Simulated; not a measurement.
# S8RuFeCr4, a composed functional: a self-consistent calculation at fixed positions

Program: an electronic-structure code (development build), plane waves with its own PAW datasets. The cell is a known structure type with other elements put in, at an estimated volume. It was generated, and needn't be a real material.

## Input

Lengths are in Å, energies in eV and positions fractional. Keys for the starting density, mixing and convergence are left out.

```yaml
crystal:
  lattice:
    - [0.0, 4.900887, 4.900887]
    - [4.900887, 0.0, 4.900887]
    - [4.900887, 4.900887, 0.0]
  atoms:
    - { symbol: S, position: [0.6148, 0.6148, 0.6148] }
    - { symbol: S, position: [0.1556, 0.6148, 0.6148] }
    - { symbol: S, position: [0.6148, 0.6148, 0.1556] }
    - { symbol: S, position: [0.6148, 0.1556, 0.6148] }
    - { symbol: S, position: [0.1317, 0.1317, 0.1317] }
    - { symbol: S, position: [0.6049, 0.1317, 0.1317] }
    - { symbol: S, position: [0.1317, 0.1317, 0.6049] }
    - { symbol: S, position: [0.1317, 0.6049, 0.1317] }
    - { symbol: Ru, position: [0.75, 0.75, 0.75] }
    - { symbol: Fe, position: [0.0, 0.0, 0.0] }
    - { symbol: Cr, position: [0.3749, 0.3749, 0.3749] }
    - { symbol: Cr, position: [0.8753, 0.3749, 0.3749] }
    - { symbol: Cr, position: [0.3749, 0.3749, 0.8753] }
    - { symbol: Cr, position: [0.3749, 0.8753, 0.3749] }
kpoints:
  mp_grid: { grid: [3, 3, 3], shift: [0.0, 0.0, 0.0] }
magnetization:
  spin_polarized: false
scf:
  occupations: { method: fermi_dirac }
  lower_state_search: "off"
hamiltonian:
  pseudopotentials: { kind: paw }
  xc:
    exchange: { pbe: { weight: 1.0, kappa: 1.247, mu: 0.2371 } }
    correlation: pbesol
basis:
  ecutwfc: 420
```

## Result

- Free energy: -31257.5499 eV per cell, -2232.6821 eV per atom (its zero depends on the PAW datasets)
- Energy extrapolated to zero smearing: -31257.1834 eV per cell
- Valence electrons: 136
- k-points at the start of the run: 4
- Spin: not polarised

Electrons near each atom are the smooth valence density's integral over a sphere (radii in Å: S 1.32, Ru 1.40, Fe 1.40, Cr 1.40). The spheres may overlap, only waves up to 11 Å⁻¹ are summed, and the values aren't ionic charges.

| Atom | Electrons |
|---|---|
| S 1 | 5.57 |
| S 2 | 5.57 |
| S 3 | 5.57 |
| S 4 | 5.57 |
| S 5 | 5.51 |
| S 6 | 5.51 |
| S 7 | 5.51 |
| S 8 | 5.51 |
| Ru 9 | 15.31 |
| Fe 10 | 15.91 |
| Cr 11 | 13.60 |
| Cr 12 | 13.60 |
| Cr 13 | 13.60 |
| Cr 14 | 13.60 |

Long-wave Fourier components of the smooth valence density, as its integral over the cell times exp(-iG·r), in electrons:

| h k l | d, Å | Re | Im |
|---|---|---|---|
| 0 1 0 | 5.659 | -5.09 | -5.82 |
| 1 0 0 | 5.659 | -5.09 | -5.82 |
| 1 1 1 | 5.659 | -5.09 | 5.82 |
| 0 0 1 | 5.659 | -5.09 | -5.82 |
| 0 1 1 | 4.901 | 1.59 | 0.00 |
| 1 0 1 | 4.901 | 1.59 | 0.00 |
| 1 1 0 | 4.901 | 1.59 | 0.00 |
| 0 1 -1 | 3.466 | 23.3 | 0.00 |
| 1 0 -1 | 3.466 | 23.3 | 0.00 |
| 1 1 2 | 3.466 | 23.3 | 0.00 |
| 1 2 1 | 3.466 | 23.3 | 0.00 |
| 1 -1 0 | 3.466 | 23.3 | 0.00 |
| 2 1 1 | 3.466 | 23.3 | 0.00 |
| 0 1 2 | 2.955 | 24.0 | -22.4 |

This state isn't known to be the ground state.
